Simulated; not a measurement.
# ErSi2Co3, LDA: a self-consistent calculation at fixed positions

Program: an electronic-structure code (development build), plane waves with its own PAW datasets. The cell is a known structure type with other elements put in, then strained and with its atoms displaced. It was generated, and needn't be a real material.

## Input

Lengths are in Å, energies in eV and positions fractional. Keys for the starting density, mixing and convergence are left out.

```yaml
crystal:
  lattice:
    - [2.90382, 4.746544, 0.047649]
    - [-2.499192, 4.512932, -0.038433]
    - [0.052, 0.003214, 3.29917]
  atoms:
    - { symbol: Er, position: [0.015647, 0.989308, 0.989298] }
    - { symbol: Si, position: [0.301094, 0.332355, 0.979155] }
    - { symbol: Si, position: [0.663554, 0.729831, 0.042085] }
    - { symbol: Co, position: [0.496962, 0.494801, 0.534206] }
    - { symbol: Co, position: [0.51569, 0.022028, 0.524547] }
    - { symbol: Co, position: [0.974016, 0.472246, 0.482703] }
kpoints:
  mp_grid: { grid: [4, 4, 6], shift: [0.5, 0.5, 0.0] }
magnetization:
  spin_polarized: false
scf:
  occupations: { method: fermi_dirac }
  lower_state_search: "off"
hamiltonian:
  pseudopotentials: { kind: paw }
  xc: lda
basis:
  ecutwfc: 420
```

## Result

- Free energy: -28270.1906 eV per cell, -4711.6984 eV per atom (its zero depends on the PAW datasets)
- Energy extrapolated to zero smearing: -28269.8567 eV per cell
- Valence electrons: 81
- k-points at the start of the run: 48
- Spin: not polarised

Electrons near each atom are the smooth valence density's integral over a sphere (radii in Å: Er 1.40, Si 1.40, Co 1.39). The spheres may overlap, only waves up to 11 Å⁻¹ are summed, and the values aren't ionic charges.

| Atom | Electrons |
|---|---|
| Er 1 | 20.12 |
| Si 2 | 4.19 |
| Si 3 | 4.27 |
| Co 4 | 16.95 |
| Co 5 | 17.63 |
| Co 6 | 17.19 |

Long-wave Fourier components of the smooth valence density, as its integral over the cell times exp(-iG·r), in electrons:

| h k l | d, Å | Re | Im |
|---|---|---|---|
| 1 0 0 | 4.838 | 0.97 | 1.62 |
| 1 1 0 | 4.617 | 0.93 | -0.93 |
| 0 1 0 | 4.486 | 1.74 | -3.61 |
| 0 0 1 | 3.298 | -21.1 | 4.29 |
| 2 1 0 | 2.778 | 3.92 | -12.4 |
| 1 0 1 | 2.762 | 25.3 | -9.14 |
| 1 -1 0 | 2.693 | 2.71 | -2.24 |
| 0 1 -1 | 2.691 | 24.2 | 3.58 |
| 1 0 -1 | 2.690 | 23.9 | 0.45 |
| 1 1 -1 | 2.684 | 24.6 | -2.76 |
| 1 1 1 | 2.683 | 22.1 | 3.25 |
| 0 1 1 | 2.624 | 24.5 | 6.36 |
| 1 2 0 | 2.578 | 1.76 | 9.04 |
| 2 0 0 | 2.419 | 44.0 | -0.70 |

This state isn't known to be the ground state.
